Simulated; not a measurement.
# La2Cu2Si4, PBEsol: a self-consistent calculation at fixed positions

Program: an electronic-structure code (development build), plane waves with its own PAW datasets. The cell is a known structure type with other elements put in, at an estimated volume. It was generated, and needn't be a real material.

## Input

Lengths are in Å, energies in eV and positions fractional. Keys for the starting density, mixing and convergence are left out.

```yaml
crystal:
  lattice:
    - [4.1845945, 0.0, 0.0]
    - [2.09229725, -8.82648989, 0.0]
    - [0.0, 0.0, -4.06677505]
  atoms:
    - { symbol: La, position: [0.1052, 0.7896, 0.75] }
    - { symbol: La, position: [0.8948, 0.2104, 0.25] }
    - { symbol: Cu, position: [0.7478, 0.5044, 0.75] }
    - { symbol: Cu, position: [0.2522, 0.4956, 0.25] }
    - { symbol: Si, position: [0.455, 0.09, 0.75] }
    - { symbol: Si, position: [0.545, 0.91, 0.25] }
    - { symbol: Si, position: [0.316, 0.368, 0.75] }
    - { symbol: Si, position: [0.684, 0.632, 0.25] }
kpoints:
  mp_grid: { grid: [5, 2, 5], shift: [0.5, 0.5, 0.5] }
magnetization:
  spin_polarized: false
scf:
  occupations: { method: fermi_dirac }
  lower_state_search: "off"
hamiltonian:
  pseudopotentials: { kind: paw }
  xc: pbesol
basis:
  ecutwfc: 420
```

## Result

- Free energy: -27991.1754 eV per cell, -3498.8969 eV per atom (its zero depends on the PAW datasets)
- Energy extrapolated to zero smearing: -27991.1292 eV per cell
- Valence electrons: 76
- k-points at the start of the run: 15
- Spin: not polarised

Electrons near each atom are the smooth valence density's integral over a sphere (radii in Å: La 1.40, Cu 1.40, Si 1.40). The spheres may overlap, only waves up to 11 Å⁻¹ are summed, and the values aren't ionic charges.

| Atom | Electrons |
|---|---|
| La 1 | 8.27 |
| La 2 | 8.27 |
| Cu 3 | 18.86 |
| Cu 4 | 18.86 |
| Si 5 | 3.37 |
| Si 6 | 3.37 |
| Si 7 | 3.55 |
| Si 8 | 3.55 |

Long-wave Fourier components of the smooth valence density, as the integral over the cell of the density times exp(-iG·r), in electrons:

| h k l | d, Å | Re | Im |
|---|---|---|---|
| 0 1 0 | 8.826 | -30.7 | 0.00 |
| 0 2 0 | 4.413 | 23.0 | 0.00 |
| 1 0 0 | 4.072 | 3.75 | 0.00 |
| 1 1 0 | 4.072 | 3.75 | 0.00 |
| 0 1 1 | 3.694 | -6.98 | 0.00 |
| 0 1 -1 | 3.694 | 6.98 | 0.00 |
| 1 2 0 | 3.410 | -1.69 | 0.00 |
| 1 -1 0 | 3.410 | -1.70 | 0.00 |
| 0 2 1 | 2.991 | -2.28 | 0.00 |
| 0 2 -1 | 2.991 | 2.28 | 0.00 |
| 0 3 0 | 2.942 | -32.5 | 0.00 |
| 1 0 1 | 2.877 | -21.9 | 0.00 |
| 1 0 -1 | 2.877 | 21.9 | 0.00 |
| 1 1 1 | 2.877 | 21.9 | 0.00 |

This state isn't known to be the ground state.
